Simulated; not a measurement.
# Ge12O23C, r2SCAN: a self-consistent calculation at fixed positions

Program: an electronic-structure code (development build), plane waves with its own PAW datasets. The cell is a crystal's, with a point defect. It was generated, and needn't be a real material.

## Input

Lengths are in Å, energies in eV and positions fractional. Keys for the starting density, mixing and convergence are left out.

```yaml
crystal:
  lattice:
    - [4.45555076, 4.45555076, 0.0]
    - [-4.45555076, 4.45555076, 0.0]
    - [0.0, 0.0, 8.82199051]
  atoms:
    - { symbol: Ge, position: [0.0, 0.013203895, 0.011227802] }
    - { symbol: Ge, position: [0.0, 0.0, 0.333333333] }
    - { symbol: Ge, position: [0.0, 0.013203895, 0.655438865] }
    - { symbol: Ge, position: [0.5, 0.5, 0.0] }
    - { symbol: Ge, position: [0.5, 0.5, 0.333333333] }
    - { symbol: Ge, position: [0.5, 0.5, 0.666666667] }
    - { symbol: Ge, position: [0.5, 0.0, 0.166666667] }
    - { symbol: Ge, position: [0.5, 0.0, 0.5] }
    - { symbol: Ge, position: [0.5, 0.0, 0.833333333] }
    - { symbol: Ge, position: [0.0, 0.5, 0.166666667] }
    - { symbol: Ge, position: [0.0, 0.5, 0.5] }
    - { symbol: Ge, position: [0.0, 0.47947069, 0.833333333] }
    - { symbol: O, position: [0.304, 0.0, 0.0] }
    - { symbol: O, position: [0.304, 0.0, 0.333333333] }
    - { symbol: O, position: [0.304, 0.0, 0.666666667] }
    - { symbol: O, position: [0.804, 0.5, 0.0] }
    - { symbol: O, position: [0.804, 0.5, 0.333333333] }
    - { symbol: O, position: [0.804, 0.5, 0.666666667] }
    - { symbol: O, position: [0.696, 0.0, 0.0] }
    - { symbol: O, position: [0.696, 0.0, 0.333333333] }
    - { symbol: O, position: [0.696, 0.0, 0.666666667] }
    - { symbol: O, position: [0.196, 0.5, 0.0] }
    - { symbol: O, position: [0.196, 0.5, 0.333333333] }
    - { symbol: O, position: [0.196, 0.5, 0.666666667] }
    - { symbol: O, position: [0.5, 0.696, 0.166666667] }
    - { symbol: O, position: [0.5, 0.696, 0.5] }
    - { symbol: O, position: [0.5, 0.696, 0.833333333] }
    - { symbol: O, position: [0.0, 0.196, 0.166666667] }
    - { symbol: O, position: [0.0, 0.196, 0.5] }
    - { symbol: O, position: [0.0, 0.196, 0.833333333] }
    - { symbol: O, position: [0.5, 0.304, 0.166666667] }
    - { symbol: O, position: [0.5, 0.304, 0.5] }
    - { symbol: O, position: [0.5, 0.304, 0.833333333] }
    - { symbol: O, position: [0.0, 0.804, 0.166666667] }
    - { symbol: O, position: [0.0, 0.804, 0.5] }
    - { symbol: C, position: [0.0, 0.804, 0.833333333], spin: 2.0 }
kpoints:
  mp_grid: { grid: [3, 3, 2], shift: [0.5, 0.5, 0.5] }
magnetization:
  spin_polarized: true
scf:
  occupations: { method: gaussian, width: 0.0133 }
hamiltonian:
  pseudopotentials: { kind: paw }
  xc: r2scan
basis:
  ecutwfc: 500
```

## Result

- Free energy: -64961.1412 eV per cell, -1804.4761 eV per atom (its zero depends on the PAW datasets)
- Energy extrapolated to zero smearing: -64961.1412 eV per cell
- Valence electrons: 310
- k-points at the start of the run: 4
- Spin: collinear, with every site's spin moment under 0.01 μB

Electrons near each atom are the smooth valence density's integral over a sphere (radii in Å: Ge 1.40, O 0.95, C 1.06). The spheres may overlap, only waves up to 11 Å⁻¹ are summed, and the values aren't ionic charges.

| Atom | Electrons |
|---|---|
| Ge 1 | 14.34 |
| Ge 2 | 14.08 |
| Ge 3 | 14.34 |
| Ge 4 | 14.08 |
| Ge 5 | 14.07 |
| Ge 6 | 14.08 |
| Ge 7 | 14.08 |
| Ge 8 | 14.08 |
| Ge 9 | 14.08 |
| Ge 10 | 14.07 |
| Ge 11 | 14.07 |
| Ge 12 | 14.36 |
| O 13 | 5.82 |
| O 14 | 5.82 |
| O 15 | 5.82 |
| O 16 | 5.82 |
| O 17 | 5.82 |
| O 18 | 5.82 |
| O 19 | 5.82 |
| O 20 | 5.82 |
| O 21 | 5.82 |
| O 22 | 5.82 |
| O 23 | 5.82 |
| O 24 | 5.82 |
| O 25 | 5.82 |
| O 26 | 5.82 |
| O 27 | 5.82 |
| O 28 | 5.88 |
| O 29 | 5.88 |
| O 30 | 5.87 |
| O 31 | 5.82 |
| O 32 | 5.82 |
| O 33 | 5.82 |
| O 34 | 5.83 |
| O 35 | 5.83 |
| C 36 | 3.58 |

Long-wave Fourier components of the smooth valence density, as its integral over the cell times exp(-iG·r), in electrons:

| h k l | d, Å | Re | Im |
|---|---|---|---|
| 0 0 1 | 8.822 | -1.83 | -3.17 |
| 0 1 0 | 6.301 | -0.71 | -5.56 |
| 1 0 0 | 6.301 | -2.01 | 0.00 |
| 0 1 1 | 5.128 | 2.80 | -4.08 |
| 0 1 -1 | 5.128 | -4.93 | -0.38 |
| 1 0 1 | 5.128 | -1.74 | -3.01 |
| 1 0 -1 | 5.128 | -1.74 | 3.01 |
| 1 1 0 | 4.456 | -0.67 | -5.18 |
| 1 -1 0 | 4.456 | -0.67 | 5.18 |
| 0 0 2 | 4.411 | 2.43 | -4.21 |
| 1 1 1 | 3.977 | 2.65 | -3.85 |
| 1 1 -1 | 3.977 | -4.66 | -0.37 |
| 1 -1 1 | 3.977 | -4.66 | 0.37 |
| 1 -1 -1 | 3.977 | 2.65 | 3.85 |

This state isn't known to be the ground state.
